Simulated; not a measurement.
# Rh6B4Ce2, r2SCAN: a self-consistent calculation at fixed positions

Program: an electronic-structure code (development build), plane waves with its own PAW datasets. The cell matches entry 1533605 of the Crystallography Open Database, at 1.038 times its volume per atom.

## Input

Lengths are in Å, energies in eV and positions fractional. Keys for the starting density, mixing and convergence are left out.

```yaml
crystal:
  lattice:
    - [11.07600136, 0.0, 0.0]
    - [-2.76900034, 4.79605033, 0.0]
    - [0.0, 0.0, 3.11828923]
  atoms:
    - { symbol: Rh, position: [0.0, 0.5, 0.5] }
    - { symbol: Rh, position: [0.5, 0.5, 0.5] }
    - { symbol: Rh, position: [0.25, 0.0, 0.5] }
    - { symbol: Rh, position: [0.75, 0.0, 0.5] }
    - { symbol: Rh, position: [0.25, 0.5, 0.5] }
    - { symbol: Rh, position: [0.75, 0.5, 0.5] }
    - { symbol: B, position: [0.16665, 0.6667, 0.0] }
    - { symbol: B, position: [0.66665, 0.6667, 0.0] }
    - { symbol: B, position: [0.3333, 0.3333, 0.0] }
    - { symbol: B, position: [0.8333, 0.3333, 0.0] }
    - { symbol: Ce, position: [0.0, 0.0, 0.0] }
    - { symbol: Ce, position: [0.5, 0.0, 0.0] }
kpoints:
  mp_grid: { grid: [2, 4, 6], shift: [0.0, 0.0, 0.0] }
magnetization:
  spin_polarized: true
scf:
  occupations: { method: fermi_dirac }
hamiltonian:
  pseudopotentials: { kind: paw }
  xc: r2scan
basis:
  ecutwfc: 500
```

## Result

- Free energy: -52306.4170 eV per cell, -4358.8681 eV per atom (its zero depends on the PAW datasets)
- Energy extrapolated to zero smearing: -52306.3077 eV per cell
- Valence electrons: 138
- k-points at the start of the run: 24
- Spin: collinear
- Total spin moment of the cell: about 1.8 μB

Electrons near each atom are the smooth valence density's integral over a sphere (radii in Å: Rh 1.40, B 1.15, Ce 1.40). The spheres may overlap, only waves up to 11 Å⁻¹ are summed, and the values aren't ionic charges. The spin moments are the program's own, from other spheres that don't overlap.

| Atom | Electrons | Spin moment, μB |
|---|---|---|
| Rh 1 | 16.57 | -0.03 |
| Rh 2 | 16.57 | -0.03 |
| Rh 3 | 16.57 | -0.03 |
| Rh 4 | 16.57 | -0.03 |
| Rh 5 | 16.57 | -0.03 |
| Rh 6 | 16.57 | -0.03 |
| B 7 | 2.91 | 0.00 |
| B 8 | 2.91 | 0.00 |
| B 9 | 2.91 | 0.00 |
| B 10 | 2.91 | 0.00 |
| Ce 11 | 9.40 | 0.86 |
| Ce 12 | 9.40 | 0.86 |

Long-wave Fourier components of the smooth valence density, as its integral over the cell times exp(-iG·r), in electrons:

| h k l | d, Å | Re | Im |
|---|---|---|---|
| 0 1 0 | 4.796 | -16.5 | 0.00 |
| 2 0 0 | 4.796 | -16.5 | 0.00 |
| 2 -1 0 | 4.796 | -16.5 | 0.00 |
| 0 0 1 | 3.118 | -50.9 | 0.00 |
| 2 1 0 | 2.769 | -7.75 | 0.00 |
| 2 -2 0 | 2.769 | -7.75 | 0.00 |
| 4 -1 0 | 2.769 | -7.75 | 0.00 |
| 0 1 1 | 2.614 | 23.5 | 0.00 |
| 0 1 -1 | 2.614 | 23.5 | 0.00 |
| 2 0 1 | 2.614 | 23.5 | 0.00 |
| 2 0 -1 | 2.614 | 23.5 | 0.00 |
| 2 -1 1 | 2.614 | 23.5 | 0.00 |
| 2 -1 -1 | 2.614 | 23.5 | 0.00 |
| 0 2 0 | 2.398 | 55.1 | 0.00 |

This state isn't known to be the ground state. An open f shell has many self-consistent states, and a run often ends in a higher one.
